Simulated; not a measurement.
# Sr4Pd4Cl2, a composed functional: a self-consistent calculation at fixed positions

Program: an electronic-structure code (development build), plane waves with its own PAW datasets. The cell is a known structure type with other elements put in, then strained and with its atoms displaced. It was generated, and needn't be a real material.

## Input

Lengths are in Å, energies in eV and positions fractional. Keys for the starting density, mixing and convergence are left out.

```yaml
crystal:
  lattice:
    - [-5.520258, -0.262172, 3.133017]
    - [5.460118, 0.107881, 3.029384]
    - [0.246771, 8.171621, 2.882297]
  atoms:
    - { symbol: Sr, position: [0.306817, 0.615587, 0.095751] }
    - { symbol: Sr, position: [0.7566, 0.418038, 0.900051] }
    - { symbol: Sr, position: [0.400069, 0.548123, 0.590214] }
    - { symbol: Sr, position: [0.184073, 0.00492, 0.398958] }
    - { symbol: Pd, position: [0.768586, 0.086727, 0.22399] }
    - { symbol: Pd, position: [0.316483, 0.998764, 0.747972] }
    - { symbol: Pd, position: [0.819611, 0.000397, 0.747589] }
    - { symbol: Pd, position: [0.727855, 0.565051, 0.26372] }
    - { symbol: Cl, position: [0.035093, 0.021695, 0.984064] }
    - { symbol: Cl, position: [0.748751, 0.259434, 0.487714] }
kpoints:
  mp_grid: { grid: [4, 4, 3], shift: [0.5, 0.5, 0.5] }
magnetization:
  spin_polarized: false
scf:
  occupations: { method: fermi_dirac, width: 0.0143 }
  lower_state_search: "off"
hamiltonian:
  pseudopotentials: { kind: paw }
  xc: { exchange: { rpw86: 0.9, b88: 0.1 }, correlation: pbe }
basis:
  ecutwfc: 420
```

## Result

- Free energy: -44570.9656 eV per cell, -4457.0966 eV per atom (its zero depends on the PAW datasets)
- Energy extrapolated to zero smearing: -44570.9638 eV per cell
- Valence electrons: 126
- k-points at the start of the run: 24
- Spin: not polarised

Electrons near each atom are the smooth valence density's integral over a sphere (radii in Å: Sr 1.40, Pd 1.40, Cl 1.28). The spheres may overlap, only waves up to 11 Å⁻¹ are summed, and the values aren't ionic charges.

| Atom | Electrons |
|---|---|
| Sr 1 | 8.00 |
| Sr 2 | 8.00 |
| Sr 3 | 7.99 |
| Sr 4 | 8.00 |
| Pd 5 | 17.14 |
| Pd 6 | 17.15 |
| Pd 7 | 17.13 |
| Pd 8 | 17.17 |
| Cl 9 | 6.18 |
| Cl 10 | 6.19 |

Long-wave Fourier components of the smooth valence density, as its integral over the cell times exp(-iG·r), in electrons:

| h k l | d, Å | Re | Im |
|---|---|---|---|
| 0 0 1 | 8.227 | 0.69 | 0.14 |
| 1 -1 0 | 5.480 | 2.85 | -0.14 |
| 1 0 0 | 5.255 | -0.01 | 24.7 |
| 0 1 0 | 5.084 | 23.8 | -4.79 |
| 0 1 1 | 5.056 | 0.39 | 26.3 |
| 1 0 1 | 5.026 | 27.9 | 1.59 |
| 1 -1 -1 | 4.708 | -3.33 | 5.03 |
| 1 -1 1 | 4.427 | -0.80 | 3.12 |
| 0 0 2 | 4.114 | -37.9 | -0.86 |
| 1 0 -1 | 4.004 | -14.4 | 4.61 |
| 0 1 -1 | 3.840 | -1.14 | -20.1 |
| 0 1 2 | 3.804 | -20.0 | 1.24 |
| 1 0 2 | 3.713 | -4.35 | -17.0 |
| 1 -1 -2 | 3.400 | -24.2 | -1.56 |

This state isn't known to be the ground state.
